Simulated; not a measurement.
# As4Cd4Ca2, r2SCAN: a self-consistent calculation at fixed positions

Program: an electronic-structure code (development build), plane waves with its own PAW datasets. The cell is a slab in vacuum. It was generated, and needn't be a real material.

## Input

Lengths are in Å, energies in eV and positions fractional. Keys for the starting density, mixing and convergence are left out.

```yaml
crystal:
  lattice:
    - [7.143735, 0.0, 0.0]
    - [0.067744, 4.399446, 0.0]
    - [0.0, 0.0, 23.59484223]
  atoms:
    - { symbol: As, position: [0.249291, 0.251253, 0.37157011] }
    - { symbol: As, position: [0.241073, 0.738066, 0.5250209] }
    - { symbol: As, position: [0.755887, 0.275674, 0.47443584] }
    - { symbol: As, position: [0.802686, 0.778537, 0.63975178] }
    - { symbol: Cd, position: [0.633426, 0.280028, 0.36024822] }
    - { symbol: Cd, position: [0.652535, 0.737762, 0.52314443] }
    - { symbol: Cd, position: [0.371916, 0.312852, 0.46875931] }
    - { symbol: Cd, position: [0.400974, 0.742582, 0.62830655] }
    - { symbol: Ca, position: [0.008104, 0.800574, 0.42889467] }
    - { symbol: Ca, position: [0.030348, 0.260745, 0.57377383] }
kpoints:
  mp_grid: { grid: [3, 4, 1], shift: [0.0, 0.0, 0.0] }
magnetization:
  spin_polarized: false
scf:
  occupations: { method: fermi_dirac }
  lower_state_search: "off"
hamiltonian:
  pseudopotentials: { kind: paw }
  xc: r2scan
efield:
  axis: 3
  dipole_correction: true
basis:
  ecutwfc: 500
```

## Result

- Free energy: -56175.7766 eV per cell, -5617.5777 eV per atom (its zero depends on the PAW datasets)
- Energy extrapolated to zero smearing: -56175.7076 eV per cell
- Valence electrons: 160
- k-points at the start of the run: 7
- Spin: not polarised

Electrons near each atom are the smooth valence density's integral over a sphere (radii in Å: As 1.40, Cd 1.40, Ca 1.40). The spheres may overlap, only waves up to 11 Å⁻¹ are summed, and the values aren't ionic charges.

| Atom | Electrons |
|---|---|
| As 1 | 13.99 |
| As 2 | 14.27 |
| As 3 | 14.25 |
| As 4 | 13.76 |
| Cd 5 | 18.59 |
| Cd 6 | 18.80 |
| Cd 7 | 18.93 |
| Cd 8 | 18.60 |
| Ca 9 | 8.41 |
| Ca 10 | 8.40 |

Long-wave Fourier components of the smooth valence density, as its integral over the cell times exp(-iG·r), in electrons:

| h k l | d, Å | Re | Im |
|---|---|---|---|
| 0 0 1 | 23.595 | -132 | -1.14 |
| 0 0 2 | 11.797 | 68.0 | 1.71 |
| 0 0 3 | 7.865 | -7.93 | -1.72 |
| 1 0 0 | 7.143 | -27.5 | 1.92 |
| 1 0 1 | 6.837 | 19.4 | 3.04 |
| 1 0 -1 | 6.837 | 23.5 | -3.29 |
| 1 0 2 | 6.110 | -5.38 | -6.36 |
| 1 0 -2 | 6.110 | -10.7 | 0.55 |
| 0 0 4 | 5.899 | -15.0 | 1.78 |
| 1 0 3 | 5.288 | -3.82 | 3.53 |
| 1 0 -3 | 5.288 | -0.60 | 1.70 |
| 0 0 5 | 4.719 | -2.08 | -2.49 |
| 1 0 4 | 4.548 | 1.11 | 4.33 |
| 1 0 -4 | 4.548 | 1.44 | 1.28 |

This state isn't known to be the ground state.
